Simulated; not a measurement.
# C3Al6N2, PBE: a self-consistent calculation at fixed positions

Program: an electronic-structure code (development build), plane waves with its own PAW datasets. The cell is disordered. It was generated, and needn't be a real material.

## Input

Lengths are in Å, energies in eV and positions fractional. Keys for the starting density, mixing and convergence are left out.

```yaml
crystal:
  lattice:
    - [5.518352, -0.90132, -0.022778]
    - [0.350764, 5.385553, 0.658343]
    - [-0.138382, -0.541849, 4.299116]
  atoms:
    - { symbol: C, position: [0.2051, 0.966776, 0.636124] }
    - { symbol: Al, position: [0.061274, 0.593779, 0.815126] }
    - { symbol: Al, position: [0.622059, 0.510718, 0.979339] }
    - { symbol: Al, position: [0.25659, 0.386869, 0.31736] }
    - { symbol: Al, position: [0.495031, 0.98939, 0.06919] }
    - { symbol: C, position: [0.085059, 0.746446, 0.300878] }
    - { symbol: C, position: [0.514584, 0.149987, 0.552602] }
    - { symbol: Al, position: [0.949825, 0.094727, 0.007294] }
    - { symbol: Al, position: [0.745972, 0.831747, 0.540072] }
    - { symbol: "N", position: [0.819955, 0.340016, 0.5182] }
    - { symbol: "N", position: [0.290447, 0.282367, 0.823878] }
kpoints:
  mp_grid: { grid: [3, 4, 4], shift: [0.5, 0.5, 0.0] }
magnetization:
  spin_polarized: false
scf:
  occupations: { method: fermi_dirac }
  lower_state_search: "off"
hamiltonian:
  pseudopotentials: { kind: paw }
  xc: pbe
basis:
  ecutwfc: 420
```

## Result

- Free energy: -4732.8907 eV per cell, -430.2628 eV per atom (its zero depends on the PAW datasets)
- Energy extrapolated to zero smearing: -4732.8232 eV per cell
- Valence electrons: 40
- k-points at the start of the run: 24
- Spin: not polarised

Electrons near each atom are the smooth valence density's integral over a sphere (radii in Å: C 1.06, Al 1.40, N 1.02). The spheres may overlap, only waves up to 11 Å⁻¹ are summed, and the values aren't ionic charges.

| Atom | Electrons |
|---|---|
| C 1 | 3.53 |
| Al 2 | 2.41 |
| Al 3 | 2.15 |
| Al 4 | 2.33 |
| Al 5 | 2.21 |
| C 6 | 3.55 |
| C 7 | 3.58 |
| Al 8 | 2.24 |
| Al 9 | 2.26 |
| N 10 | 4.53 |
| N 11 | 4.81 |

Long-wave Fourier components of the smooth valence density, as its integral over the cell times exp(-iG·r), in electrons:

| h k l | d, Å | Re | Im |
|---|---|---|---|
| 1 0 0 | 5.565 | 1.51 | -3.70 |
| 0 1 0 | 5.412 | 1.46 | -5.96 |
| 0 0 1 | 4.335 | -5.52 | 4.31 |
| 1 -1 0 | 4.082 | -2.20 | -6.86 |
| 1 1 0 | 3.705 | -1.52 | 1.75 |
| 1 0 -1 | 3.446 | -3.46 | -0.73 |
| 0 1 -1 | 3.395 | -6.43 | 0.45 |
| 1 0 1 | 3.393 | 1.67 | -4.94 |
| 0 1 1 | 3.371 | 3.92 | 2.98 |
| 1 -1 -1 | 2.981 | 5.05 | 0.78 |
| 1 -1 1 | 2.962 | 6.99 | 6.84 |
| 1 1 -1 | 2.838 | -4.10 | 4.61 |
| 1 1 1 | 2.795 | -0.63 | -1.03 |
| 2 0 0 | 2.782 | -3.16 | 0.24 |

This state isn't known to be the ground state.
